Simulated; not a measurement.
# CrPb, r2SCAN: a self-consistent calculation at fixed positions

Program: an electronic-structure code (development build), plane waves with its own PAW datasets. The cell is a known structure type with other elements put in, then strained and with its atoms displaced. It was generated, and needn't be a real material.

## Input

Lengths are in Å, energies in eV and positions fractional. Keys for the starting density, mixing and convergence are left out.

```yaml
crystal:
  lattice:
    - [-0.009876, 2.654297, 2.642639]
    - [2.646815, -0.048702, 2.681466]
    - [2.687089, 2.733398, -0.088976]
  atoms:
    - { symbol: Cr, position: [0.999317, 0.026526, 0.024376] }
    - { symbol: Pb, position: [0.597887, 0.419277, 0.564844] }
kpoints:
  mp_grid: { grid: [6, 6, 6], shift: [0.0, 0.5, 0.5] }
magnetization:
  spin_polarized: false
scf:
  occupations: { method: cold, width: 0.0102 }
  lower_state_search: "off"
hamiltonian:
  pseudopotentials: { kind: paw }
  xc: r2scan
basis:
  ecutwfc: 500
```

## Result

- Free energy: -15299.7863 eV per cell, -7649.8932 eV per atom (its zero depends on the PAW datasets)
- Energy extrapolated to zero smearing: -15299.7863 eV per cell
- Valence electrons: 28
- k-points at the start of the run: 108
- Spin: not polarised

Electrons near each atom are the smooth valence density's integral over a sphere (radii in Å: Cr 1.40, Pb 1.40). The spheres may overlap, only waves up to 11 Å⁻¹ are summed, and the values aren't ionic charges.

| Atom | Electrons |
|---|---|
| Cr 1 | 13.44 |
| Pb 2 | 12.43 |

Long-wave Fourier components of the smooth valence density, as its integral over the cell times exp(-iG·r), in electrons:

| h k l | d, Å | Re | Im |
|---|---|---|---|
| 0 0 1 | 3.196 | 2.31 | 1.70 |
| 0 1 0 | 3.132 | 2.66 | -5.48 |
| 1 0 0 | 3.075 | 3.27 | 4.54 |
| 1 1 1 | 3.059 | 2.38 | 0.84 |
| 1 0 1 | 2.716 | 12.1 | -6.94 |
| 1 1 0 | 2.704 | 15.2 | -2.14 |
| 0 1 1 | 2.671 | 14.7 | -2.07 |
| 0 1 -1 | 1.963 | 8.99 | 3.15 |
| 1 0 -1 | 1.918 | 10.1 | 0.19 |
| 1 1 2 | 1.915 | 7.96 | -5.95 |
| 1 -1 0 | 1.894 | 7.86 | -2.38 |
| 1 2 1 | 1.883 | 9.32 | -2.93 |
| 2 1 1 | 1.873 | 7.50 | -5.28 |
| 1 0 2 | 1.664 | 4.60 | 1.27 |

This state isn't known to be the ground state.
